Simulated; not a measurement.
# Au4Se8Na4, PBE: a self-consistent calculation at fixed positions

Program: an electronic-structure code (development build), plane waves with its own PAW datasets. The cell is strained, with displaced atoms. It was generated, and needn't be a real material.

## Input

Lengths are in Å, energies in eV and positions fractional. Keys for the starting density, mixing and convergence are left out.

```yaml
crystal:
  lattice:
    - [6.658151, 0.097692, 0.062661]
    - [0.117018, 8.229546, -0.274465]
    - [-1.624111, -0.237328, 6.612268]
  atoms:
    - { symbol: Au, position: [0.214001, 0.640196, 0.990433] }
    - { symbol: Au, position: [0.783729, 0.140244, 0.494913] }
    - { symbol: Au, position: [0.800384, 0.37498, 0.984627] }
    - { symbol: Au, position: [0.22871, 0.843935, 0.4909] }
    - { symbol: Se, position: [0.370952, 0.819331, 0.217493] }
    - { symbol: Se, position: [0.56443, 0.320808, 0.21228] }
    - { symbol: Se, position: [0.577513, 0.182327, 0.767804] }
    - { symbol: Se, position: [0.414176, 0.637737, 0.757272] }
    - { symbol: Na, position: [0.293444, 0.377112, 0.494398] }
    - { symbol: Na, position: [0.65951, 0.867559, 0.027054] }
    - { symbol: Na, position: [0.73417, 0.622933, 0.543228] }
    - { symbol: Na, position: [0.270558, 0.118286, 0.951949] }
    - { symbol: Se, position: [0.963169, 0.55911, 0.176598] }
    - { symbol: Se, position: [0.013715, 0.086539, 0.274083] }
    - { symbol: Se, position: [0.023058, 0.424796, 0.851453] }
    - { symbol: Se, position: [0.944567, 0.923436, 0.677323] }
kpoints:
  mp_grid: { grid: [3, 3, 3], shift: [0.0, 0.0, 0.5] }
magnetization:
  spin_polarized: false
scf:
  occupations: { method: fermi_dirac }
  lower_state_search: "off"
hamiltonian:
  pseudopotentials: { kind: paw }
  xc: pbe
basis:
  ecutwfc: 420
```

## Result

- Free energy: -102295.1792 eV per cell, -6393.4487 eV per atom (its zero depends on the PAW datasets)
- Energy extrapolated to zero smearing: -102295.1523 eV per cell
- Valence electrons: 240
- k-points at the start of the run: 14
- Spin: not polarised

Electrons near each atom are the smooth valence density's integral over a sphere (radii in Å: Au 1.40, Se 1.40, Na 1.40). The spheres may overlap, only waves up to 11 Å⁻¹ are summed, and the values aren't ionic charges.

| Atom | Electrons |
|---|---|
| Au 1 | 18.54 |
| Au 2 | 18.01 |
| Au 3 | 18.95 |
| Au 4 | 17.97 |
| Se 5 | 15.67 |
| Se 6 | 15.05 |
| Se 7 | 15.18 |
| Se 8 | 15.24 |
| Na 9 | 8.30 |
| Na 10 | 8.31 |
| Na 11 | 8.24 |
| Na 12 | 8.33 |
| Se 13 | 15.71 |
| Se 14 | 14.99 |
| Se 15 | 16.36 |
| Se 16 | 15.15 |

Long-wave Fourier components of the smooth valence density, as the integral over the cell of the density times exp(-iG·r), in electrons:

| h k l | d, Å | Re | Im |
|---|---|---|---|
| 0 1 0 | 8.214 | -7.64 | -1.72 |
| 0 0 1 | 6.616 | 14.9 | 2.04 |
| 1 0 0 | 6.481 | 14.2 | -2.16 |
| 0 1 -1 | 5.327 | -39.5 | 1.71 |
| 1 0 -1 | 5.270 | 4.95 | 1.40 |
| 1 1 0 | 5.119 | 45.9 | 1.04 |
| 1 -1 0 | 5.056 | -48.0 | 2.13 |
| 0 1 1 | 4.995 | -37.6 | -8.76 |
| 1 1 -1 | 4.568 | -10.6 | -6.57 |
| 1 -1 -1 | 4.314 | -19.5 | -6.85 |
| 1 0 1 | 4.177 | -4.22 | -7.13 |
| 0 2 0 | 4.107 | -7.31 | -2.13 |
| 1 -1 1 | 3.775 | -45.7 | 4.47 |
| 1 1 1 | 3.674 | -46.2 | -12.6 |

This state isn't known to be the ground state.
